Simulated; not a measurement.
# Ba3Ni2Ir4, a composed functional: a self-consistent calculation at fixed positions

Program: an electronic-structure code (development build), plane waves with its own PAW datasets. The cell is a known structure type with other elements put in, then strained and with its atoms displaced. It was generated, and needn't be a real material.

## Input

Lengths are in Å, energies in eV and positions fractional. Keys for the starting density, mixing and convergence are left out.

```yaml
crystal:
  lattice:
    - [-0.03581, 4.411292, -0.027688]
    - [8.211746, -2.272994, -0.093506]
    - [2.835778, 0.018288, -6.381714]
  atoms:
    - { symbol: Ba, position: [0.105288, 0.268114, 0.433588] }
    - { symbol: Ba, position: [0.868729, 0.740437, 0.570997] }
    - { symbol: Ba, position: [0.006644, 0.021024, 0.001655] }
    - { symbol: Ni, position: [0.342159, 0.647557, 0.985231] }
    - { symbol: Ni, position: [0.654155, 0.354141, 0.025655] }
    - { symbol: Ir, position: [0.165109, 0.416084, 0.811689] }
    - { symbol: Ir, position: [0.788811, 0.620929, 0.147806] }
    - { symbol: Ir, position: [0.495538, 0.998209, 0.67588] }
    - { symbol: Ir, position: [0.519297, 0.021274, 0.32618] }
kpoints:
  mp_grid: { grid: [4, 3, 3], shift: [0.0, 0.5, 0.0] }
magnetization:
  spin_polarized: false
scf:
  occupations: { method: fermi_dirac }
  lower_state_search: "off"
hamiltonian:
  pseudopotentials: { kind: paw }
  xc: { exchange: r2scan, correlation: pbesol }
basis:
  ecutwfc: 500
```

## Result

- Free energy: -77465.8986 eV per cell, -8607.3221 eV per atom (its zero depends on the PAW datasets)
- Energy extrapolated to zero smearing: -77465.6695 eV per cell
- Valence electrons: 134
- k-points at the start of the run: 19
- Spin: not polarised

Electrons near each atom are the smooth valence density's integral over a sphere (radii in Å: Ba 1.40, Ni 1.38, Ir 1.40). The spheres may overlap, only waves up to 11 Å⁻¹ are summed, and the values aren't ionic charges.

| Atom | Electrons |
|---|---|
| Ba 1 | 7.43 |
| Ba 2 | 7.42 |
| Ba 3 | 7.51 |
| Ni 4 | 17.56 |
| Ni 5 | 17.41 |
| Ir 6 | 15.87 |
| Ir 7 | 15.89 |
| Ir 8 | 16.06 |
| Ir 9 | 16.10 |

Long-wave Fourier components of the smooth valence density, as its integral over the cell times exp(-iG·r), in electrons:

| h k l | d, Å | Re | Im |
|---|---|---|---|
| 0 1 0 | 7.443 | -7.76 | 0.05 |
| 0 0 1 | 6.344 | 28.1 | 0.97 |
| 0 1 1 | 6.301 | -32.8 | 1.16 |
| 1 -1 0 | 4.252 | -17.3 | 2.40 |
| 1 0 0 | 4.206 | -19.6 | 2.85 |
| 0 1 -1 | 4.062 | -37.1 | 4.98 |
| 0 2 1 | 4.028 | -21.2 | 1.82 |
| 1 0 1 | 3.737 | 17.9 | 5.24 |
| 0 2 0 | 3.722 | 17.1 | -5.06 |
| 1 -1 -1 | 3.721 | 24.2 | 2.47 |
| 0 1 2 | 3.491 | -3.37 | 4.44 |
| 1 -1 1 | 3.370 | -14.8 | -5.60 |
| 1 -2 -1 | 3.345 | 25.6 | -1.12 |
| 1 -2 0 | 3.330 | -13.5 | -7.47 |

This state isn't known to be the ground state.
